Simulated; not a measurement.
# Mo6S8Eu, r2SCAN: a self-consistent calculation at fixed positions

Program: an electronic-structure code (development build), plane waves with its own PAW datasets. The cell matches entry 1541148 of the Crystallography Open Database, at 0.981 times its volume per atom.

## Input

Lengths are in Å, energies in eV and positions fractional. Keys for the starting density, mixing and convergence are left out.

```yaml
crystal:
  lattice:
    - [6.440743, 0.0, 0.0]
    - [0.084379, 6.55049, 0.0]
    - [0.208912, 0.082035, 6.520343]
  atoms:
    - { symbol: Mo, position: [0.5628, 0.2271, 0.4171] }
    - { symbol: Mo, position: [0.4372, 0.7729, 0.5829] }
    - { symbol: S, position: [0.7398, 0.3693, 0.1312] }
    - { symbol: S, position: [0.2602, 0.6307, 0.8688] }
    - { symbol: S, position: [0.132, 0.7483, 0.3691] }
    - { symbol: S, position: [0.868, 0.2517, 0.6309] }
    - { symbol: S, position: [0.373, 0.1227, 0.7398] }
    - { symbol: S, position: [0.627, 0.8773, 0.2602] }
    - { symbol: S, position: [0.2377, 0.2367, 0.2377] }
    - { symbol: S, position: [0.7623, 0.7633, 0.7623] }
    - { symbol: Mo, position: [0.4171, 0.5628, 0.2271] }
    - { symbol: Mo, position: [0.5829, 0.4372, 0.7729] }
    - { symbol: Eu, position: [0.0, 0.0, 0.0] }
    - { symbol: Mo, position: [0.2271, 0.4171, 0.5628] }
    - { symbol: Mo, position: [0.7729, 0.5829, 0.4372] }
kpoints:
  mp_grid: { grid: [3, 3, 3], shift: [0.0, 0.5, 0.0] }
magnetization:
  spin_polarized: false
scf:
  occupations: { method: fermi_dirac }
  lower_state_search: standard
hamiltonian:
  pseudopotentials: { kind: paw }
  xc: r2scan
basis:
  ecutwfc: 500
```

## Result

- Free energy: -45840.8840 eV per cell, -3056.0589 eV per atom (its zero depends on the PAW datasets)
- Energy extrapolated to zero smearing: -45840.7530 eV per cell
- Valence electrons: 149
- k-points at the start of the run: 14
- Spin: not polarised

Electrons near each atom are the smooth valence density's integral over a sphere (radii in Å: Mo 1.40, S 1.32, Eu 1.40). The spheres may overlap, only waves up to 11 Å⁻¹ are summed, and the values aren't ionic charges.

| Atom | Electrons |
|---|---|
| Mo 1 | 13.03 |
| Mo 2 | 13.03 |
| S 3 | 5.61 |
| S 4 | 5.61 |
| S 5 | 5.58 |
| S 6 | 5.58 |
| S 7 | 5.57 |
| S 8 | 5.57 |
| S 9 | 5.57 |
| S 10 | 5.57 |
| Mo 11 | 12.98 |
| Mo 12 | 12.98 |
| Eu 13 | 14.63 |
| Mo 14 | 12.95 |
| Mo 15 | 12.95 |

Long-wave Fourier components of the smooth valence density, as the integral over the cell of the density times exp(-iG·r), in electrons:

| h k l | d, Å | Re | Im |
|---|---|---|---|
| 0 1 0 | 6.550 | -24.5 | 0.00 |
| 0 0 1 | 6.520 | -25.4 | 0.00 |
| 1 0 0 | 6.437 | -25.5 | 0.00 |
| 1 0 1 | 4.656 | 21.6 | 0.00 |
| 0 1 1 | 4.650 | 21.0 | 0.00 |
| 1 1 0 | 4.620 | 22.0 | 0.00 |
| 0 1 -1 | 4.592 | 19.5 | 0.00 |
| 1 -1 0 | 4.563 | 19.1 | 0.00 |
| 1 0 -1 | 4.510 | 19.6 | 0.00 |
| 1 1 1 | 3.827 | 25.6 | 0.00 |
| 1 -1 1 | 3.763 | 15.2 | 0.00 |
| 1 1 -1 | 3.714 | 15.2 | 0.00 |
| 1 -1 -1 | 3.714 | 15.5 | 0.00 |
| 0 2 0 | 3.275 | 2.30 | 0.00 |

This state isn't known to be the ground state. Spin polarisation was switched off, and a magnetic state may lie much lower.
